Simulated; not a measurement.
# Cs2Lu2Cu2Se6, PBE: a self-consistent calculation at fixed positions

Program: an electronic-structure code (development build), plane waves with its own PAW datasets. The cell is a known structure type with other elements put in, at an estimated volume. It was generated, and needn't be a real material.

## Input

Lengths are in Å, energies in eV and positions fractional. Keys for the starting density, mixing and convergence are left out.

```yaml
crystal:
  lattice:
    - [3.935701, 0.0, 0.0]
    - [1.967851, -7.986862, 0.0]
    - [0.0, 0.0, -10.300586]
  atoms:
    - { symbol: Cs, position: [0.74457, 0.51086, 0.75] }
    - { symbol: Cs, position: [0.25543, 0.48914, 0.25] }
    - { symbol: Lu, position: [0.0, 0.0, 0.0] }
    - { symbol: Lu, position: [0.0, 0.0, 0.5] }
    - { symbol: Cu, position: [0.46521, 0.06958, 0.75] }
    - { symbol: Cu, position: [0.53479, 0.93042, 0.25] }
    - { symbol: Se, position: [0.38538, 0.22924, 0.9511] }
    - { symbol: Se, position: [0.61462, 0.77076, 0.4511] }
    - { symbol: Se, position: [0.61462, 0.77076, 0.0489] }
    - { symbol: Se, position: [0.38538, 0.22924, 0.5489] }
    - { symbol: Se, position: [0.05833, 0.88334, 0.75] }
    - { symbol: Se, position: [0.94167, 0.11666, 0.25] }
kpoints:
  mp_grid: { grid: [5, 3, 2], shift: [0.0, 0.0, 0.5] }
magnetization:
  spin_polarized: false
scf:
  occupations: { method: cold, width: 0.0105 }
  lower_state_search: "off"
hamiltonian:
  pseudopotentials: { kind: paw }
  xc: pbe
basis:
  ecutwfc: 420
```

## Result

- Free energy: -86884.8865 eV per cell, -7240.4072 eV per atom (its zero depends on the PAW datasets)
- Energy extrapolated to zero smearing: -86884.8863 eV per cell
- Valence electrons: 202
- k-points at the start of the run: 8
- Spin: not polarised

Electrons near each atom are the smooth valence density's integral over a sphere (radii in Å: Cs 1.40, Lu 1.40, Cu 1.40, Se 1.40). The spheres may overlap, only waves up to 11 Å⁻¹ are summed, and the values aren't ionic charges.

| Atom | Electrons |
|---|---|
| Cs 1 | 6.71 |
| Cs 2 | 6.71 |
| Lu 3 | 22.98 |
| Lu 4 | 22.98 |
| Cu 5 | 18.60 |
| Cu 6 | 18.60 |
| Se 7 | 15.10 |
| Se 8 | 15.10 |
| Se 9 | 15.10 |
| Se 10 | 15.10 |
| Se 11 | 15.15 |
| Se 12 | 15.15 |

Long-wave Fourier components of the smooth valence density, as its integral over the cell times exp(-iG·r), in electrons:

| h k l | d, Å | Re | Im |
|---|---|---|---|
| 0 1 0 | 7.987 | 94.9 | 0.00 |
| 0 1 1 | 6.312 | 12.1 | 0.00 |
| 0 1 -1 | 6.312 | -12.1 | 0.00 |
| 0 0 2 | 5.150 | 14.5 | 0.00 |
| 0 1 2 | 4.328 | 6.95 | 0.00 |
| 0 1 -2 | 4.328 | 6.95 | 0.00 |
| 0 2 0 | 3.993 | 22.6 | 0.00 |
| 1 0 0 | 3.821 | -7.01 | 0.00 |
| 1 1 0 | 3.821 | -7.01 | 0.00 |
| 0 2 1 | 3.723 | 4.71 | 0.00 |
| 0 2 -1 | 3.723 | -4.71 | 0.00 |
| 1 0 1 | 3.583 | 17.0 | 0.00 |
| 1 0 -1 | 3.583 | -17.0 | 0.00 |
| 1 1 1 | 3.583 | -17.0 | 0.00 |

This state isn't known to be the ground state.
